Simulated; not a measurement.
# Ir4Cl4, PBE with spin-orbit coupling: a self-consistent calculation at fixed positions

Program: an electronic-structure code (development build), plane waves with its own PAW datasets. The cell is a known structure type with other elements put in, at an estimated volume. It was generated, and needn't be a real material.

## Input

Lengths are in Å, energies in eV and positions fractional. Keys for the starting density, mixing and convergence are left out.

```yaml
crystal:
  lattice:
    - [4.15385443, 4.15385443, 0.0]
    - [-4.15385443, 4.15385443, 0.0]
    - [2.07692671, 2.07692671, -5.06013287]
  atoms:
    - { symbol: Ir, position: [0.116, 0.0, 0.768], spin: 1, spin_axis: [0.35498, 0.35498, -0.86486] }
    - { symbol: Ir, position: [0.616, 0.5, 0.768], spin: 1, spin_axis: [0.35498, 0.35498, -0.86486] }
    - { symbol: Ir, position: [0.384, 0.5, 0.232], spin: 1, spin_axis: [0.35498, 0.35498, -0.86486] }
    - { symbol: Ir, position: [0.884, 0.0, 0.232], spin: 1, spin_axis: [0.35498, 0.35498, -0.86486] }
    - { symbol: Cl, position: [0.347, 0.0, 0.306] }
    - { symbol: Cl, position: [0.847, 0.5, 0.306] }
    - { symbol: Cl, position: [0.153, 0.5, 0.694] }
    - { symbol: Cl, position: [0.653, 0.0, 0.694] }
kpoints:
  mp_grid: { grid: [4, 3, 4], shift: [0.0, 0.5, 0.5] }
magnetization:
  noncollinear: true
  spin_orbit: true
scf:
  occupations: { method: gaussian, width: 0.015 }
hamiltonian:
  pseudopotentials: { kind: paw_fr }
  xc: pbe
basis:
  ecutwfc: 420
```

## Result

- Free energy: -52176.9160 eV per cell, -6522.1145 eV per atom (its zero depends on the PAW datasets)
- Energy extrapolated to zero smearing: -52176.9153 eV per cell
- Valence electrons: 96
- k-points at the start of the run: 16
- Spin: spinor wavefunctions, with every site's spin moment under 0.01 μB

Electrons near each atom are the smooth valence density's integral over a sphere (radii in Å: Ir 1.40, Cl 1.28). The spheres may overlap, only waves up to 11 Å⁻¹ are summed, and the values aren't ionic charges.

| Atom | Electrons |
|---|---|
| Ir 1 | 15.74 |
| Ir 2 | 15.74 |
| Ir 3 | 15.74 |
| Ir 4 | 15.74 |
| Cl 5 | 6.18 |
| Cl 6 | 6.18 |
| Cl 7 | 6.18 |
| Cl 8 | 6.18 |

Long-wave Fourier components of the smooth valence density, as its integral over the cell times exp(-iG·r), in electrons:

| h k l | d, Å | Re | Im |
|---|---|---|---|
| 0 0 1 | 5.060 | -0.93 | 0.00 |
| 1 1 0 | 3.843 | 25.6 | 0.00 |
| 1 -1 0 | 3.843 | 25.6 | 0.00 |
| 1 1 1 | 3.843 | 25.6 | 0.00 |
| 1 -1 1 | 3.843 | 25.6 | 0.00 |
| 0 2 0 | 2.937 | 51.8 | 0.00 |
| 2 0 1 | 2.937 | 52.0 | 0.00 |
| 1 1 -1 | 2.619 | -8.85 | 0.00 |
| 1 -1 -1 | 2.619 | -8.85 | 0.00 |
| 1 1 2 | 2.619 | -8.85 | 0.00 |
| 1 -1 2 | 2.619 | -8.85 | 0.00 |
| 2 0 0 | 2.540 | 0.26 | 0.00 |
| 0 2 1 | 2.540 | 0.28 | 0.00 |
| 0 2 -1 | 2.540 | 0.28 | 0.00 |

This state isn't known to be the ground state.
